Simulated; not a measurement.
# Be2Co2, PBE0: a self-consistent calculation at fixed positions

Program: an electronic-structure code (development build), plane waves with its own PAW datasets. The cell is strained, with displaced atoms. It was generated, and needn't be a real material.

## Input

Lengths are in Å, energies in eV and positions fractional. Keys for the starting density, mixing and convergence are left out.

```yaml
crystal:
  lattice:
    - [5.328552, 0.085609, 0.086848]
    - [0.042804, 2.647928, 0.108152]
    - [0.043424, 0.108152, 2.766331]
  atoms:
    - { symbol: Be, position: [0.955203, 0.008398, 0.969219] }
    - { symbol: Be, position: [0.477682, 0.960703, 0.930303] }
    - { symbol: Co, position: [0.249047, 0.514717, 0.544068], spin: 3.0 }
    - { symbol: Co, position: [0.733378, 0.433359, 0.458644], spin: -3.0 }
kpoints:
  mp_grid: { grid: [4, 7, 6], shift: [0, 0, 0] }
magnetization:
  spin_polarized: true
scf:
  occupations: { method: fermi_dirac }
hamiltonian:
  pseudopotentials: { kind: paw }
  xc: pbe0
basis:
  ecutwfc: 420
```

## Result

- Free energy: -10434.5362 eV per cell, -2608.6340 eV per atom (its zero depends on the PAW datasets)
- Energy extrapolated to zero smearing: -10434.5334 eV per cell
- Valence electrons: 38
- k-points at the start of the run: 86
- Spin: collinear
- Total spin moment of the cell: about 0.1 μB

Electrons near each atom are the smooth valence density's integral over a sphere (radii in Å: Be 1.31, Co 1.39). The spheres may overlap, only waves up to 11 Å⁻¹ are summed, and the values aren't ionic charges. The spin moments are the program's own, from other spheres that don't overlap.

| Atom | Electrons | Spin moment, μB |
|---|---|---|
| Be 1 | 2.37 | 0.01 |
| Be 2 | 2.51 | -0.01 |
| Co 3 | 16.87 | 1.68 |
| Co 4 | 16.99 | -1.62 |

Long-wave Fourier components of the smooth valence density, as its integral over the cell times exp(-iG·r), in electrons:

| h k l | d, Å | Re | Im |
|---|---|---|---|
| 1 0 0 | 5.325 | -1.55 | 0.11 |
| 0 0 1 | 2.759 | -22.3 | 0.57 |
| 2 0 0 | 2.662 | -22.5 | -2.18 |
| 0 1 0 | 2.641 | -21.6 | -3.63 |
| 1 0 1 | 2.480 | 7.08 | 0.22 |
| 1 0 -1 | 2.420 | -4.83 | -0.13 |
| 1 1 0 | 2.395 | 6.49 | 1.35 |
| 1 -1 0 | 2.338 | -4.43 | 0.65 |
| 0 1 1 | 1.988 | 16.3 | 2.56 |
| 2 0 1 | 1.945 | 17.3 | 1.84 |
| 2 1 0 | 1.904 | 16.5 | 4.65 |
| 1 1 1 | 1.890 | -9.62 | -2.03 |
| 2 0 -1 | 1.887 | 17.7 | 2.13 |
| 2 -1 0 | 1.847 | 17.4 | -0.92 |

This state isn't known to be the ground state.
